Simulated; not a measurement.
# PdH3Eu, r2SCAN: a self-consistent calculation at fixed positions

Program: an electronic-structure code (development build), plane waves with its own PAW datasets. The cell is strained, with displaced atoms. It was generated, and needn't be a real material.

## Input

Lengths are in Å, energies in eV and positions fractional. Keys for the starting density, mixing and convergence are left out.

```yaml
crystal:
  lattice:
    - [3.867189, 0.063563, -0.082569]
    - [0.063563, 3.841144, -0.005559]
    - [-0.082569, -0.005559, 3.765692]
  atoms:
    - { symbol: Pd, position: [0.00951, 0.006954, 0.99844] }
    - { symbol: H, position: [0.49634, 0.989098, 0.003888] }
    - { symbol: H, position: [0.000537, 0.492945, 0.017402] }
    - { symbol: H, position: [0.004521, 0.000411, 0.514398] }
    - { symbol: Eu, position: [0.499246, 0.502984, 0.498572] }
kpoints:
  mp_grid: { grid: [5, 5, 5], shift: [0.0, 0.5, 0.0] }
magnetization:
  spin_polarized: false
scf:
  occupations: { method: fermi_dirac, width: 0.0475 }
  lower_state_search: standard
hamiltonian:
  pseudopotentials: { kind: paw }
  xc: r2scan
basis:
  ecutwfc: 500
```

## Result

- Free energy: -15809.1237 eV per cell, -3161.8247 eV per atom (its zero depends on the PAW datasets)
- Energy extrapolated to zero smearing: -15809.0947 eV per cell
- Valence electrons: 38
- k-points at the start of the run: 63
- Spin: not polarised

Electrons near each atom are the smooth valence density's integral over a sphere (radii in Å: Pd 1.40, H 0.66, Eu 1.40). The spheres may overlap, only waves up to 11 Å⁻¹ are summed, and the values aren't ionic charges.

| Atom | Electrons |
|---|---|
| Pd 1 | 17.53 |
| H 2 | 0.64 |
| H 3 | 0.64 |
| H 4 | 0.65 |
| Eu 5 | 14.69 |

Long-wave Fourier components of the smooth valence density, as its integral over the cell times exp(-iG·r), in electrons:

| h k l | d, Å | Re | Im |
|---|---|---|---|
| 1 0 0 | 3.863 | 2.90 | -0.93 |
| 0 1 0 | 3.840 | 2.93 | -0.36 |
| 0 0 1 | 3.763 | 2.94 | 0.00 |
| 1 1 0 | 2.769 | 19.1 | -1.37 |
| 1 0 -1 | 2.756 | 19.1 | -0.80 |
| 0 1 -1 | 2.690 | 18.7 | -0.91 |
| 0 1 1 | 2.685 | 18.7 | -0.31 |
| 1 -1 0 | 2.679 | 18.6 | 0.08 |
| 1 0 1 | 2.639 | 18.3 | -0.40 |
| 1 1 -1 | 2.265 | -0.03 | -1.01 |
| 1 -1 -1 | 2.213 | 0.02 | -0.38 |
| 1 1 1 | 2.197 | -0.01 | -0.69 |
| 1 -1 1 | 2.154 | 0.04 | -0.09 |
| 2 0 0 | 1.931 | 13.7 | -0.79 |

This state isn't known to be the ground state.
